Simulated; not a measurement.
# V2N2, PBE +U: a self-consistent calculation at fixed positions

Program: an electronic-structure code (development build), plane waves with its own PAW datasets. The cell is a known structure type with other elements put in, at an estimated volume. It was generated, and needn't be a real material.

## Input

Lengths are in Å, energies in eV and positions fractional. Keys for the starting density, mixing and convergence are left out.

```yaml
crystal:
  lattice:
    - [2.14752812, 2.14752812, 0.0]
    - [-2.14752812, 2.14752812, 0.0]
    - [0.0, 0.0, 4.29505624]
  atoms:
    - { symbol: V, position: [0.0, 0.0, 0.0], spin: 2.0 }
    - { symbol: V, position: [0.5, 0.5, 0.5], spin: -2.0 }
    - { symbol: "N", position: [0.0, 0.0, 0.5] }
    - { symbol: "N", position: [0.5, 0.5, 0.0] }
kpoints:
  mp_grid: { grid: [6, 6, 4], shift: [0.5, 0.5, 0.0] }
magnetization:
  spin_polarized: true
scf:
  occupations: { method: fermi_dirac }
hamiltonian:
  pseudopotentials: { kind: paw }
  xc: pbe
  hubbard:
    projectors: all-electron-ortho-atomic
    sites: [{ species: V, l: d, u_eff: 3.81 }]
basis:
  ecutwfc: 420
```

## Result

- Free energy: -6590.1524 eV per cell, -1647.5381 eV per atom (its zero depends on the PAW datasets)
- Energy extrapolated to zero smearing: -6590.1471 eV per cell
- Valence electrons: 36
- k-points at the start of the run: 72 (the crystal's symmetry wasn't imposed)
- Spin: collinear
- Total spin moment of the cell: about 0.0 μB

Electrons near each atom are the smooth valence density's integral over a sphere (radii in Å: V 1.40, N 1.02). The spheres may overlap, only waves up to 11 Å⁻¹ are summed, and the values aren't ionic charges. The spin moments are the program's own, from other spheres that don't overlap.

| Atom | Electrons | Spin moment, μB |
|---|---|---|
| V 1 | 12.47 | 1.53 |
| V 2 | 12.47 | -1.53 |
| N 3 | 5.00 | 0.01 |
| N 4 | 5.00 | -0.01 |

Long-wave Fourier components of the smooth valence density, as its integral over the cell times exp(-iG·r), in electrons:

| h k l | d, Å | Re | Im |
|---|---|---|---|
| 0 1 1 | 2.480 | 8.46 | 0.00 |
| 0 1 -1 | 2.480 | 8.46 | 0.00 |
| 1 0 1 | 2.480 | 8.49 | 0.00 |
| 1 0 -1 | 2.480 | 8.49 | 0.00 |
| 0 0 2 | 2.147 | 16.9 | 0.00 |
| 1 1 0 | 2.147 | 17.1 | 0.00 |
| 1 -1 0 | 2.147 | 17.1 | 0.00 |
| 1 1 1 | 1.921 | 0.15 | 0.00 |
| 1 1 -1 | 1.921 | -0.15 | 0.00 |
| 1 -1 1 | 1.921 | 0.15 | 0.00 |
| 1 -1 -1 | 1.921 | -0.15 | 0.00 |
| 1 0 2 | 1.753 | 0.14 | 0.00 |
| 1 0 -2 | 1.753 | -0.14 | 0.00 |
| 0 2 0 | 1.518 | 9.69 | 0.00 |

This state isn't known to be the ground state.
